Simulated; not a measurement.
# S2Br6Fe2, PBE: a self-consistent calculation at fixed positions

Program: an electronic-structure code (development build), plane waves with its own PAW datasets. The cell is a crystal's, with a point defect. It was generated, and needn't be a real material.

## Input

Lengths are in Å, energies in eV and positions fractional. Keys for the starting density, mixing and convergence are left out.

```yaml
crystal:
  lattice:
    - [0.003679, 3.716614, -0.077606]
    - [8.2129, -1.850271, 0.126522]
    - [3.551913, 0.174948, -8.374749]
  atoms:
    - { symbol: S, position: [0.753875, 0.468736, 0.572292] }
    - { symbol: S, position: [0.260229, 0.522881, 0.428418] }
    - { symbol: Br, position: [0.234462, 0.44117, 0.67867] }
    - { symbol: Fe, position: [0.820143, 0.604658, 0.32756] }
    - { symbol: Br, position: [0.324702, 0.671628, 0.744744] }
    - { symbol: Br, position: [0.675067, 0.324231, 0.264267] }
    - { symbol: Br, position: [0.61692, 0.237054, 0.95711] }
    - { symbol: Br, position: [0.351554, 0.747897, 0.067927] }
    - { symbol: Fe, position: [0.999497, 0.116788, 0.635953] }
    - { symbol: Br, position: [0.91352, 0.884783, 0.344005] }
kpoints:
  mp_grid: { grid: [5, 3, 2], shift: [0.5, 0.0, 0.0] }
magnetization:
  spin_polarized: false
scf:
  occupations: { method: fermi_dirac }
  lower_state_search: "off"
hamiltonian:
  pseudopotentials: { kind: paw }
  xc: pbe
basis:
  ecutwfc: 420
```

## Result

- Free energy: -27450.8182 eV per cell, -2745.0818 eV per atom (its zero depends on the PAW datasets)
- Energy extrapolated to zero smearing: -27450.5114 eV per cell
- Valence electrons: 86
- k-points at the start of the run: 16
- Spin: not polarised

Electrons near each atom are the smooth valence density's integral over a sphere (radii in Å: S 1.32, Br 1.40, Fe 1.40). The spheres may overlap, only waves up to 11 Å⁻¹ are summed, and the values aren't ionic charges.

| Atom | Electrons |
|---|---|
| S 1 | 6.37 |
| S 2 | 6.19 |
| Br 3 | 7.13 |
| Fe 4 | 16.52 |
| Br 5 | 6.19 |
| Br 6 | 5.94 |
| Br 7 | 5.92 |
| Br 8 | 5.94 |
| Fe 9 | 14.74 |
| Br 10 | 6.02 |

Long-wave Fourier components of the smooth valence density, as its integral over the cell times exp(-iG·r), in electrons:

| h k l | d, Å | Re | Im |
|---|---|---|---|
| 0 0 1 | 8.407 | -21.7 | -2.77 |
| 0 1 0 | 7.596 | -17.2 | 0.68 |
| 0 1 1 | 7.151 | 22.9 | 11.2 |
| 0 1 -1 | 4.800 | -7.49 | -9.05 |
| 0 1 2 | 4.469 | -8.42 | -16.8 |
| 0 0 2 | 4.203 | -10.5 | -1.75 |
| 0 2 1 | 4.096 | -12.0 | 10.4 |
| 0 2 0 | 3.798 | 1.66 | -18.8 |
| 1 -1 0 | 3.620 | 5.37 | -1.35 |
| 1 0 0 | 3.596 | 12.7 | 9.25 |
| 0 2 2 | 3.576 | -3.81 | 5.85 |
| 1 0 1 | 3.474 | -0.53 | -2.76 |
| 1 -1 -1 | 3.387 | 8.05 | -3.71 |
| 1 -1 1 | 3.265 | -33.4 | 1.80 |

This state isn't known to be the ground state.
